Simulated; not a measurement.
# CsCdBr3, PBEsol: a self-consistent calculation at fixed positions

Program: an electronic-structure code (development build), plane waves with its own PAW datasets. The cell matches entry 1010122 of the Crystallography Open Database, at 1.047 times its volume per atom.

## Input

Lengths are in Å, energies in eV and positions fractional. Keys for the starting density, mixing and convergence are left out.

```yaml
crystal:
  lattice:
    - [5.411992, 0.0, 0.0]
    - [0.0, 5.411992, 0.0]
    - [0.0, 0.0, 5.411992]
  atoms:
    - { symbol: Cs, position: [0.0, 0.0, 0.0] }
    - { symbol: Cd, position: [0.5, 0.5, 0.5] }
    - { symbol: Br, position: [0.0, 0.5, 0.5] }
    - { symbol: Br, position: [0.5, 0.0, 0.5] }
    - { symbol: Br, position: [0.5, 0.5, 0.0] }
kpoints:
  mp_grid: { grid: [4, 4, 4], shift: [0.0, 0.0, 0.0] }
magnetization:
  spin_polarized: false
scf:
  occupations: { method: fermi_dirac }
  lower_state_search: "off"
hamiltonian:
  pseudopotentials: { kind: paw }
  xc: pbesol
basis:
  ecutwfc: 420
```

## Result

- Free energy: -21985.4691 eV per cell, -4397.0938 eV per atom (its zero depends on the PAW datasets)
- Energy extrapolated to zero smearing: -21985.4677 eV per cell
- Valence electrons: 50
- k-points at the start of the run: 10
- Spin: not polarised

Electrons near each atom are the smooth valence density's integral over a sphere (radii in Å: Cs 1.40, Cd 1.40, Br 1.40). The spheres may overlap, only waves up to 11 Å⁻¹ are summed, and the values aren't ionic charges.

| Atom | Electrons |
|---|---|
| Cs 1 | 6.68 |
| Cd 2 | 18.67 |
| Br 3 | 6.10 |
| Br 4 | 6.10 |
| Br 5 | 6.10 |

Long-wave Fourier components of the smooth valence density, as the integral over the cell of the density times exp(-iG·r), in electrons:

| h k l | d, Å | Re | Im |
|---|---|---|---|
| 0 0 1 | 5.412 | -16.5 | 0.00 |
| 0 1 0 | 5.412 | -16.5 | 0.00 |
| 1 0 0 | 5.412 | -16.5 | 0.00 |
| 0 1 1 | 3.827 | 15.6 | 0.00 |
| 0 1 -1 | 3.827 | 15.6 | 0.00 |
| 1 0 1 | 3.827 | 15.6 | 0.00 |
| 1 0 -1 | 3.827 | 15.6 | 0.00 |
| 1 1 0 | 3.827 | 15.6 | 0.00 |
| 1 -1 0 | 3.827 | 15.6 | 0.00 |
| 1 1 1 | 3.125 | -1.27 | 0.00 |
| 1 1 -1 | 3.125 | -1.27 | 0.00 |
| 1 -1 1 | 3.125 | -1.27 | 0.00 |
| 1 -1 -1 | 3.125 | -1.27 | 0.00 |
| 0 0 2 | 2.706 | 21.7 | 0.00 |

This state isn't known to be the ground state.
